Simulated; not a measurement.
# CsCd, r2SCAN with spin-orbit coupling: a self-consistent calculation at fixed positions

Program: an electronic-structure code (development build), plane waves with its own PAW datasets. The cell is a known structure type with other elements put in, at an estimated volume. It was generated, and needn't be a real material.

## Input

Lengths are in Å, energies in eV and positions fractional. Keys for the starting density, mixing and convergence are left out.

```yaml
crystal:
  lattice:
    - [0.0, 3.454089, 3.454089]
    - [3.454089, 0.0, 3.454089]
    - [3.454089, 3.454089, 0.0]
  atoms:
    - { symbol: Cs, position: [0.25, 0.25, 0.25] }
    - { symbol: Cd, position: [0.0, 0.0, 0.0] }
kpoints:
  mp_grid: { grid: [5, 5, 5], shift: [0.0, 0.0, 0.0] }
magnetization:
  noncollinear: true
  spin_orbit: true
scf:
  occupations: { method: gaussian, width: 0.0363 }
hamiltonian:
  pseudopotentials: { kind: paw_fr }
  xc: r2scan
basis:
  ecutwfc: 500
```

## Result

- Free energy: -13930.8590 eV per cell, -6965.4295 eV per atom (its zero depends on the PAW datasets)
- Energy extrapolated to zero smearing: -13930.8582 eV per cell
- Valence electrons: 29
- k-points at the start of the run: 10
- Spin: spinor wavefunctions, with every site's spin moment under 0.01 μB

Electrons near each atom are the smooth valence density's integral over a sphere (radii in Å: Cs 1.40, Cd 1.40). The spheres may overlap, only waves up to 11 Å⁻¹ are summed, and the values aren't ionic charges.

| Atom | Electrons |
|---|---|
| Cs 1 | 6.78 |
| Cd 2 | 18.86 |

Long-wave Fourier components of the smooth valence density, as its integral over the cell times exp(-iG·r), in electrons:

| h k l | d, Å | Re | Im |
|---|---|---|---|
| 0 0 1 | 3.988 | 15.8 | -4.55 |
| 0 1 0 | 3.988 | 15.8 | -4.55 |
| 1 0 0 | 3.988 | 15.8 | -4.55 |
| 1 1 1 | 3.988 | 15.8 | 4.55 |
| 0 1 1 | 3.454 | 10.8 | 0.00 |
| 1 0 1 | 3.454 | 10.8 | 0.00 |
| 1 1 0 | 3.454 | 10.8 | 0.00 |
| 0 1 -1 | 2.442 | 13.2 | 0.00 |
| 1 0 -1 | 2.442 | 13.2 | 0.00 |
| 1 1 2 | 2.442 | 13.2 | 0.00 |
| 1 2 1 | 2.442 | 13.2 | 0.00 |
| 1 -1 0 | 2.442 | 13.2 | 0.00 |
| 2 1 1 | 2.442 | 13.2 | 0.00 |
| 0 1 2 | 2.083 | 9.70 | 0.81 |

This state isn't known to be the ground state.
